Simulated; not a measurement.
# F8Na2Au2, r2SCAN: a self-consistent calculation at fixed positions

Program: an electronic-structure code (development build), plane waves with its own PAW datasets. The cell is disordered. It was generated, and needn't be a real material.

## Input

Lengths are in Å, energies in eV and positions fractional. Keys for the starting density, mixing and convergence are left out.

```yaml
crystal:
  lattice:
    - [4.830646, -0.279059, 0.647341]
    - [-0.551317, 5.807876, 0.462706]
    - [0.129946, 0.921402, 6.870174]
  atoms:
    - { symbol: F, position: [0.088156, 0.874134, 0.553582] }
    - { symbol: F, position: [0.680625, 0.779014, 0.734702] }
    - { symbol: F, position: [0.55801, 0.951316, 0.281876] }
    - { symbol: F, position: [0.275958, 0.74427, 0.768754] }
    - { symbol: F, position: [0.578773, 0.005403, 0.535775] }
    - { symbol: F, position: [0.339425, 0.072034, 0.745746] }
    - { symbol: F, position: [0.829466, 0.212902, 0.249054] }
    - { symbol: F, position: [0.916176, 0.727198, 0.926275] }
    - { symbol: Na, position: [0.472868, 0.516416, 0.493611] }
    - { symbol: Na, position: [0.85289, 0.213853, 0.794833] }
    - { symbol: Au, position: [0.151914, 0.958339, 0.132657] }
    - { symbol: Au, position: [0.436041, 0.482608, 0.039825] }
kpoints:
  mp_grid: { grid: [4, 3, 3], shift: [0.5, 0.0, 0.0] }
magnetization:
  spin_polarized: false
scf:
  occupations: { method: fermi_dirac }
  lower_state_search: "off"
hamiltonian:
  pseudopotentials: { kind: paw }
  xc: r2scan
basis:
  ecutwfc: 500
```

## Result

- Free energy: -35761.5113 eV per cell, -2980.1259 eV per atom (its zero depends on the PAW datasets)
- Energy extrapolated to zero smearing: -35761.3636 eV per cell
- Valence electrons: 112
- k-points at the start of the run: 18
- Spin: not polarised

Electrons near each atom are the smooth valence density's integral over a sphere (radii in Å: F 0.96, Na 1.40, Au 1.40). The spheres may overlap, only waves up to 11 Å⁻¹ are summed, and the values aren't ionic charges.

| Atom | Electrons |
|---|---|
| F 1 | 6.52 |
| F 2 | 6.51 |
| F 3 | 6.56 |
| F 4 | 6.53 |
| F 5 | 6.49 |
| F 6 | 6.60 |
| F 7 | 6.57 |
| F 8 | 6.56 |
| Na 9 | 8.08 |
| Na 10 | 8.10 |
| Au 11 | 17.42 |
| Au 12 | 17.49 |

Long-wave Fourier components of the smooth valence density, as the integral over the cell of the density times exp(-iG·r), in electrons:

| h k l | d, Å | Re | Im |
|---|---|---|---|
| 0 0 1 | 6.673 | 13.9 | 4.05 |
| 0 1 0 | 5.636 | 18.5 | 12.1 |
| 0 1 1 | 4.906 | -18.4 | -4.06 |
| 1 0 0 | 4.758 | -12.8 | -9.04 |
| 1 0 1 | 4.245 | 4.05 | -8.86 |
| 1 -1 0 | 3.996 | 8.20 | -4.12 |
| 0 1 -1 | 3.883 | -0.75 | 2.44 |
| 1 0 -1 | 3.586 | 10.5 | -8.64 |
| 1 -1 -1 | 3.454 | 13.3 | -4.21 |
| 1 -1 1 | 3.404 | 11.8 | -10.9 |
| 1 1 1 | 3.378 | 9.89 | -10.5 |
| 1 1 0 | 3.358 | 26.4 | -1.89 |
| 0 0 2 | 3.337 | -3.64 | -14.0 |
| 0 1 2 | 3.219 | -21.4 | -2.82 |

This state isn't known to be the ground state.
